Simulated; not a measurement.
# NiLi2Al2, HSE06: a self-consistent calculation at fixed positions

Program: an electronic-structure code (development build), plane waves with its own PAW datasets. The cell is a known structure type with other elements put in, at an estimated volume. It was generated, and needn't be a real material.

## Input

Lengths are in Å, energies in eV and positions fractional. Keys for the starting density, mixing and convergence are left out.

```yaml
crystal:
  lattice:
    - [0.0, 2.997469, 0.0]
    - [4.037254, 0.0, 0.0]
    - [2.018627, 1.498735, -4.867787]
  atoms:
    - { symbol: Ni, position: [0.0, 0.5, 0.0], spin: 2.0 }
    - { symbol: Li, position: [0.293, 0.793, 0.414] }
    - { symbol: Li, position: [0.707, 0.207, 0.586] }
    - { symbol: Al, position: [0.356, 0.356, 0.288] }
    - { symbol: Al, position: [0.644, 0.644, 0.712] }
kpoints:
  mp_grid: { grid: [4, 3, 2], shift: [0, 0, 0] }
magnetization:
  spin_polarized: true
scf:
  occupations: { method: fermi_dirac }
hamiltonian:
  pseudopotentials: { kind: paw }
  xc: hse06
basis:
  ecutwfc: 420
```

## Result

The hybrid ran on the mesh above. Its free energy and density were then corrected to a 6×5×4 mesh, by adding the change that a PBE run showed between the two meshes.

- Free energy: -7316.6073 eV per cell, -1463.3215 eV per atom (its zero depends on the PAW datasets)
- Valence electrons: 30
- k-points at the start of the run: 14
- Spin: collinear, with every site's spin moment under 0.01 μB

Electrons near each atom are the smooth valence density's integral over a sphere (radii in Å: Ni 1.38, Li 1.40, Al 1.40). The spheres may overlap, only waves up to 11 Å⁻¹ are summed, and the values aren't ionic charges.

| Atom | Electrons |
|---|---|
| Ni 1 | 18.42 |
| Li 2 | 3.78 |
| Li 3 | 3.78 |
| Al 4 | 3.07 |
| Al 5 | 3.07 |

Long-wave Fourier components of the smooth valence density, as its integral over the cell times exp(-iG·r), in electrons:

| h k l | d, Å | Re | Im |
|---|---|---|---|
| 0 0 1 | 4.868 | 11.2 | 0.00 |
| 0 1 0 | 3.729 | -15.2 | 0.00 |
| 0 1 1 | 3.729 | -15.2 | 0.00 |
| 1 0 1 | 2.865 | 12.0 | 0.00 |
| 1 0 0 | 2.865 | 12.0 | 0.00 |
| 0 1 -1 | 2.529 | -14.6 | 0.00 |
| 0 1 2 | 2.529 | -14.6 | 0.00 |
| 0 0 2 | 2.434 | 13.8 | 0.00 |
| 1 1 1 | 2.407 | -15.1 | 0.00 |
| 1 -1 0 | 2.407 | -15.2 | 0.00 |
| 1 0 2 | 2.202 | 13.3 | 0.00 |
| 1 0 -1 | 2.202 | 13.2 | 0.00 |
| 1 -1 1 | 2.157 | -8.48 | 0.00 |
| 1 1 0 | 2.157 | -8.48 | 0.00 |

This state isn't known to be the ground state.
